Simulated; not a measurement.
# OsGa2Se4, PBE: a self-consistent calculation at fixed positions

Program: an electronic-structure code (development build), plane waves with its own PAW datasets. The cell is a known structure type with other elements put in, then strained and with its atoms displaced. It was generated, and needn't be a real material.

## Input

Lengths are in Å, energies in eV and positions fractional. Keys for the starting density, mixing and convergence are left out.

```yaml
crystal:
  lattice:
    - [-0.126549, 5.419733, 0.009584]
    - [5.491807, -0.126549, -0.008687]
    - [2.691048, 2.637303, -5.322279]
  atoms:
    - { symbol: Os, position: [0.978152, 0.00167, 0.003857] }
    - { symbol: Ga, position: [0.732707, 0.210581, 0.539567] }
    - { symbol: Ga, position: [0.493843, 0.47823, 0.008681] }
    - { symbol: Se, position: [0.449563, 0.394143, 0.72536] }
    - { symbol: Se, position: [0.581449, 0.127311, 0.313714] }
    - { symbol: Se, position: [0.851262, 0.869651, 0.738843] }
    - { symbol: Se, position: [0.065132, 0.590031, 0.302458] }
kpoints:
  mp_grid: { grid: [4, 4, 4], shift: [0.0, 0.0, 0.0] }
magnetization:
  spin_polarized: false
scf:
  occupations: { method: fermi_dirac }
  lower_state_search: "off"
hamiltonian:
  pseudopotentials: { kind: paw }
  xc: pbe
basis:
  ecutwfc: 420
```

## Result

- Free energy: -40823.2316 eV per cell, -5831.8902 eV per atom (its zero depends on the PAW datasets)
- Energy extrapolated to zero smearing: -40823.1291 eV per cell
- Valence electrons: 106
- k-points at the start of the run: 36
- Spin: not polarised

Electrons near each atom are the smooth valence density's integral over a sphere (radii in Å: Os 1.40, Ga 1.40, Se 1.40). The spheres may overlap, only waves up to 11 Å⁻¹ are summed, and the values aren't ionic charges.

| Atom | Electrons |
|---|---|
| Os 1 | 14.61 |
| Ga 2 | 13.36 |
| Ga 3 | 12.42 |
| Se 4 | 15.44 |
| Se 5 | 15.29 |
| Se 6 | 15.46 |
| Se 7 | 15.16 |

Long-wave Fourier components of the smooth valence density, as its integral over the cell times exp(-iG·r), in electrons:

| h k l | d, Å | Re | Im |
|---|---|---|---|
| 0 0 1 | 5.323 | 0.40 | 3.44 |
| 0 1 1 | 4.883 | -0.89 | 12.5 |
| 0 1 0 | 4.871 | 1.08 | -13.1 |
| 1 0 0 | 4.833 | -3.84 | 20.1 |
| 1 0 1 | 4.820 | -3.58 | -15.7 |
| 1 -1 0 | 3.947 | 11.0 | -6.31 |
| 1 1 1 | 3.768 | 11.8 | 4.90 |
| 1 -1 -1 | 3.178 | 35.6 | -37.6 |
| 1 -1 1 | 3.163 | 30.6 | 40.6 |
| 1 1 0 | 3.076 | 22.0 | 45.9 |
| 1 1 2 | 3.075 | 21.6 | -41.6 |
| 0 1 2 | 2.984 | 1.67 | -8.64 |
| 0 1 -1 | 2.976 | -0.37 | 7.22 |
| 1 0 -1 | 2.973 | 9.17 | -4.05 |

This state isn't known to be the ground state.
